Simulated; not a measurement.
# YGe2Co2, PBE +U: a self-consistent calculation at fixed positions

Program: an electronic-structure code (development build), plane waves with its own PAW datasets. The cell is a known structure type with other elements put in, then strained and with its atoms displaced. It was generated, and needn't be a real material.

## Input

Lengths are in Å, energies in eV and positions fractional. Keys for the starting density, mixing and convergence are left out.

```yaml
crystal:
  lattice:
    - [-0.003638, 4.054495, -0.006095]
    - [4.026229, -0.003638, -0.045633]
    - [2.068535, 2.033073, -5.078312]
  atoms:
    - { symbol: "Y", position: [0.008377, 0.023436, 0.986413] }
    - { symbol: Ge, position: [0.394322, 0.379411, 0.235954] }
    - { symbol: Ge, position: [0.644021, 0.63018, 0.765356] }
    - { symbol: Co, position: [0.733284, 0.294142, 0.480669], spin: 3, spin_axis: [0.3537, 0.34764, -0.86835] }
    - { symbol: Co, position: [0.255082, 0.7364, 0.499708], spin: -3, spin_axis: [0.3537, 0.34764, -0.86835] }
kpoints:
  mp_grid: { grid: [5, 5, 4], shift: [0.0, 0.0, 0.5] }
magnetization:
  noncollinear: true
  spin_orbit: false
scf:
  occupations: { method: fermi_dirac, width: 0.0865 }
hamiltonian:
  pseudopotentials: { kind: paw }
  xc: pbe
  hubbard:
    sites: [{ species: Co, l: d, u_eff: 3.05 }]
    projectors: all-electron-ortho-atomic
basis:
  ecutwfc: 420
```

## Result

- Free energy: -22689.5534 eV per cell, -4537.9107 eV per atom (its zero depends on the PAW datasets)
- Energy extrapolated to zero smearing: -22689.5384 eV per cell
- Valence electrons: 73
- k-points at the start of the run: 100
- Spin: spinor wavefunctions
- Total spin moment of the cell: about (0.0, 0.0, 0.0) μB

Electrons near each atom are the smooth valence density's integral over a sphere (radii in Å: Y 1.40, Ge 1.40, Co 1.39). The spheres may overlap, only waves up to 11 Å⁻¹ are summed, and the values aren't ionic charges. The spin moments are the program's own, under a smooth weight round each atom that overlaps its neighbours', so an atom can show some of a neighbour's spin and they needn't add up to the total.

| Atom | Electrons | Spin moment (x, y, z), μB |
|---|---|---|
| Y 1 | 8.91 | 0.00, 0.00, 0.00 |
| Ge 2 | 13.40 | 0.00, 0.00, -0.01 |
| Ge 3 | 13.31 | 0.00, 0.00, 0.00 |
| Co 4 | 16.74 | 0.56, 0.55, -1.37 |
| Co 5 | 16.71 | -0.56, -0.55, 1.37 |

Eigenvalues of the Hubbard occupation matrices (spin and orbital together):

- Co 4 3d: 0.16 0.20 0.88 0.89 0.92 0.93 0.94 0.94 0.96 0.97
- Co 5 3d: 0.17 0.20 0.88 0.89 0.92 0.93 0.93 0.94 0.96 0.97

Long-wave Fourier components of the smooth valence density, as its integral over the cell times exp(-iG·r), in electrons:

| h k l | d, Å | Re | Im |
|---|---|---|---|
| 0 0 1 | 5.051 | -19.9 | -1.18 |
| 0 1 1 | 3.769 | -6.77 | 0.05 |
| 1 0 1 | 3.767 | -6.42 | 2.65 |
| 1 0 0 | 3.759 | -10.6 | 1.44 |
| 0 1 0 | 3.711 | -13.8 | -0.02 |
| 1 -1 0 | 2.859 | 0.04 | -4.40 |
| 1 1 1 | 2.854 | -1.16 | -3.52 |
| 0 1 2 | 2.612 | 12.9 | -0.32 |
| 1 0 2 | 2.595 | 9.93 | -1.48 |
| 1 0 -1 | 2.587 | 15.7 | -1.92 |
| 0 1 -1 | 2.555 | 20.8 | -2.13 |
| 0 0 2 | 2.526 | 9.35 | 3.64 |
| 1 1 2 | 2.504 | 29.9 | 0.84 |
| 1 -1 -1 | 2.503 | 27.9 | 1.49 |

This state isn't known to be the ground state.
